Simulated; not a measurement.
# BaF6Cr, PBE: a self-consistent calculation at fixed positions

Program: an electronic-structure code (development build), plane waves with its own PAW datasets. The cell is disordered. It was generated, and needn't be a real material.

## Input

Lengths are in Å, energies in eV and positions fractional. Keys for the starting density, mixing and convergence are left out.

```yaml
crystal:
  lattice:
    - [4.675415, -0.361827, -0.213911]
    - [-0.443377, 4.766247, 0.108411]
    - [-0.257065, -0.237671, 5.252738]
  atoms:
    - { symbol: Ba, position: [0.932628, 0.980461, 0.998673] }
    - { symbol: F, position: [0.497626, 0.322142, 0.031158] }
    - { symbol: F, position: [0.379067, 0.647017, 0.064386] }
    - { symbol: F, position: [0.362523, 0.810438, 0.566006] }
    - { symbol: F, position: [0.153961, 0.54028, 0.311935] }
    - { symbol: F, position: [0.473174, 0.031028, 0.311877] }
    - { symbol: F, position: [0.978187, 0.758804, 0.499592] }
    - { symbol: Cr, position: [0.593513, 0.414479, 0.606941] }
kpoints:
  mp_grid: { grid: [4, 4, 4], shift: [0.5, 0.0, 0.5] }
magnetization:
  spin_polarized: false
scf:
  occupations: { method: fermi_dirac }
  lower_state_search: "off"
hamiltonian:
  pseudopotentials: { kind: paw }
  xc: pbe
basis:
  ecutwfc: 420
```

## Result

- Free energy: -14165.3169 eV per cell, -1770.6646 eV per atom (its zero depends on the PAW datasets)
- Energy extrapolated to zero smearing: -14165.0462 eV per cell
- Valence electrons: 66
- k-points at the start of the run: 32
- Spin: not polarised

Electrons near each atom are the smooth valence density's integral over a sphere (radii in Å: Ba 1.40, F 0.96, Cr 1.40). The spheres may overlap, only waves up to 11 Å⁻¹ are summed, and the values aren't ionic charges.

| Atom | Electrons |
|---|---|
| Ba 1 | 7.30 |
| F 2 | 6.63 |
| F 3 | 6.63 |
| F 4 | 6.62 |
| F 5 | 6.62 |
| F 6 | 6.60 |
| F 7 | 6.64 |
| Cr 8 | 12.53 |

Long-wave Fourier components of the smooth valence density, as its integral over the cell times exp(-iG·r), in electrons:

| h k l | d, Å | Re | Im |
|---|---|---|---|
| 0 0 1 | 5.240 | -7.58 | -5.86 |
| 0 1 0 | 4.716 | -7.56 | 6.95 |
| 1 0 0 | 4.605 | -15.5 | -5.91 |
| 1 0 -1 | 3.635 | 8.46 | 0.85 |
| 1 -1 0 | 3.621 | -3.64 | -9.39 |
| 0 1 -1 | 3.566 | 1.19 | -4.50 |
| 0 1 1 | 3.448 | 5.01 | -9.87 |
| 1 0 1 | 3.307 | -9.12 | -2.75 |
| 1 -1 -1 | 3.049 | 1.84 | 2.20 |
| 1 1 0 | 3.043 | 14.7 | 11.3 |
| 1 -1 1 | 2.913 | 15.8 | 19.1 |
| 1 1 -1 | 2.734 | -3.88 | -7.82 |
| 0 0 2 | 2.620 | 13.8 | -10.4 |
| 1 1 1 | 2.540 | 9.83 | 12.5 |

This state isn't known to be the ground state.
